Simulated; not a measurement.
# CaF6Cr, r2SCAN +U: a self-consistent calculation at fixed positions

Program: an electronic-structure code (development build), plane waves with its own PAW datasets. The cell is a known structure type with other elements put in, then strained and with its atoms displaced. It was generated, and needn't be a real material.

## Input

Lengths are in Å, energies in eV and positions fractional. Keys for the starting density, mixing and convergence are left out.

```yaml
crystal:
  lattice:
    - [3.40489, 2.044916, 2.17933]
    - [-3.370901, 2.034076, 2.136241]
    - [0.007608, -3.944076, 2.036757]
  atoms:
    - { symbol: Ca, position: [0.472214, 0.518789, 0.518185] }
    - { symbol: F, position: [0.250307, 0.881821, 0.278401] }
    - { symbol: F, position: [0.272089, 0.269985, 0.909848] }
    - { symbol: F, position: [0.876726, 0.285375, 0.287512] }
    - { symbol: F, position: [0.714516, 0.119961, 0.700671] }
    - { symbol: F, position: [0.117196, 0.725563, 0.676234] }
    - { symbol: F, position: [0.719319, 0.747144, 0.110559] }
    - { symbol: Cr, position: [0.996404, 0.974962, 0.969033] }
kpoints:
  mp_grid: { grid: [4, 4, 4], shift: [0.5, 0.0, 0.0] }
magnetization:
  spin_polarized: true
scf:
  occupations: { method: fermi_dirac }
hamiltonian:
  pseudopotentials: { kind: paw }
  xc: r2scan
  hubbard:
    projectors: all-electron-ortho-atomic
    sites: [{ species: Cr, l: d, u_eff: 1.24 }]
basis:
  ecutwfc: 500
```

## Result

- Free energy: -10069.1690 eV per cell, -1258.6461 eV per atom (its zero depends on the PAW datasets)
- Energy extrapolated to zero smearing: -10069.1655 eV per cell
- Valence electrons: 66
- k-points at the start of the run: 32
- Spin: collinear
- Total spin moment of the cell: about 2.0 μB

Electrons near each atom are the smooth valence density's integral over a sphere (radii in Å: Ca 1.40, F 0.96, Cr 1.40). The spheres may overlap, only waves up to 11 Å⁻¹ are summed, and the values aren't ionic charges. The spin moments are the program's own, from other spheres that don't overlap.

| Atom | Electrons | Spin moment, μB |
|---|---|---|
| Ca 1 | 8.41 | 0.00 |
| F 2 | 6.79 | -0.01 |
| F 3 | 6.78 | 0.00 |
| F 4 | 6.74 | -0.01 |
| F 5 | 6.75 | -0.01 |
| F 6 | 6.83 | 0.04 |
| F 7 | 6.77 | 0.01 |
| Cr 8 | 15.41 | 1.60 |

Eigenvalues of the Hubbard occupation matrices (spin up; spin down):

- Cr 8 3d: 0.32 0.32 0.35 0.96 0.97; 0.14 0.15 0.20 0.28 0.29

Long-wave Fourier components of the smooth valence density, as its integral over the cell times exp(-iG·r), in electrons:

| h k l | d, Å | Re | Im |
|---|---|---|---|
| 1 0 0 | 4.392 | 9.69 | -0.97 |
| 0 1 0 | 4.337 | 9.70 | 2.53 |
| 0 0 1 | 4.265 | 6.48 | 1.50 |
| 1 0 -1 | 3.440 | 8.37 | 0.87 |
| 0 1 -1 | 3.432 | 10.1 | -1.47 |
| 1 -1 0 | 3.388 | 8.78 | -0.08 |
| 1 1 0 | 2.853 | 15.7 | 2.72 |
| 1 0 1 | 2.783 | 12.8 | 0.80 |
| 0 1 1 | 2.759 | 14.6 | 0.71 |
| 1 1 -1 | 2.749 | 9.69 | -1.81 |
| 1 -1 1 | 2.661 | 16.1 | 0.33 |
| 1 -1 -1 | 2.644 | 16.3 | -3.05 |
| 2 0 0 | 2.196 | -5.08 | -0.63 |
| 0 2 0 | 2.168 | -5.35 | 2.73 |

This state isn't known to be the ground state.
